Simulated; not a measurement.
# Ti6Ru2, r2SCAN: a self-consistent calculation at fixed positions

Program: an electronic-structure code (development build), plane waves with its own PAW datasets. The cell is a known structure type with other elements put in, then strained and with its atoms displaced. It was generated, and needn't be a real material.

## Input

Lengths are in Å, energies in eV and positions fractional. Keys for the starting density, mixing and convergence are left out.

```yaml
crystal:
  lattice:
    - [3.228904, -0.02418, -0.028267]
    - [1.652639, -4.699752, -0.02524]
    - [0.074999, -0.018659, -8.33601]
  atoms:
    - { symbol: Ti, position: [0.080081, 0.842113, 0.748806] }
    - { symbol: Ti, position: [0.905916, 0.156772, 0.246638] }
    - { symbol: Ti, position: [0.356894, 0.260843, 0.947177] }
    - { symbol: Ti, position: [0.619204, 0.737927, 0.444397] }
    - { symbol: Ti, position: [0.63906, 0.730962, 0.046237] }
    - { symbol: Ti, position: [0.356669, 0.268576, 0.553779] }
    - { symbol: Ru, position: [0.780757, 0.444063, 0.743979] }
    - { symbol: Ru, position: [0.224163, 0.556007, 0.254961] }
kpoints:
  mp_grid: { grid: [6, 4, 2], shift: [0.0, 0.5, 0.5] }
magnetization:
  spin_polarized: false
scf:
  occupations: { method: fermi_dirac }
  lower_state_search: "off"
hamiltonian:
  pseudopotentials: { kind: paw }
  xc: r2scan
basis:
  ecutwfc: 500
```

## Result

- Free energy: -26808.9237 eV per cell, -3351.1155 eV per atom (its zero depends on the PAW datasets)
- Energy extrapolated to zero smearing: -26808.7393 eV per cell
- Valence electrons: 104
- k-points at the start of the run: 24
- Spin: not polarised

Electrons near each atom are the smooth valence density's integral over a sphere (radii in Å: Ti 1.40, Ru 1.40). The spheres may overlap, only waves up to 11 Å⁻¹ are summed, and the values aren't ionic charges.

| Atom | Electrons |
|---|---|
| Ti 1 | 11.04 |
| Ti 2 | 11.03 |
| Ti 3 | 11.12 |
| Ti 4 | 11.20 |
| Ti 5 | 11.10 |
| Ti 6 | 11.21 |
| Ru 7 | 15.73 |
| Ru 8 | 15.70 |

Long-wave Fourier components of the smooth valence density, as its integral over the cell times exp(-iG·r), in electrons:

| h k l | d, Å | Re | Im |
|---|---|---|---|
| 0 0 1 | 8.335 | -0.64 | 0.32 |
| 0 1 0 | 4.687 | -17.3 | 0.03 |
| 0 0 2 | 4.168 | -13.8 | 0.09 |
| 0 1 1 | 4.093 | 5.75 | -0.17 |
| 0 1 -1 | 4.078 | -3.97 | -0.06 |
| 0 1 2 | 3.121 | 6.83 | 0.45 |
| 0 1 -2 | 3.108 | 9.68 | -0.04 |
| 1 1 0 | 3.067 | -3.59 | -0.38 |
| 1 0 0 | 3.038 | -3.22 | -0.38 |
| 1 1 1 | 2.896 | 5.15 | -1.03 |
| 1 0 1 | 2.868 | -3.79 | 1.52 |
| 1 1 -1 | 2.861 | -6.52 | 1.06 |
| 1 0 -1 | 2.840 | 4.65 | -0.09 |
| 0 0 3 | 2.778 | 2.70 | 0.39 |

This state isn't known to be the ground state.
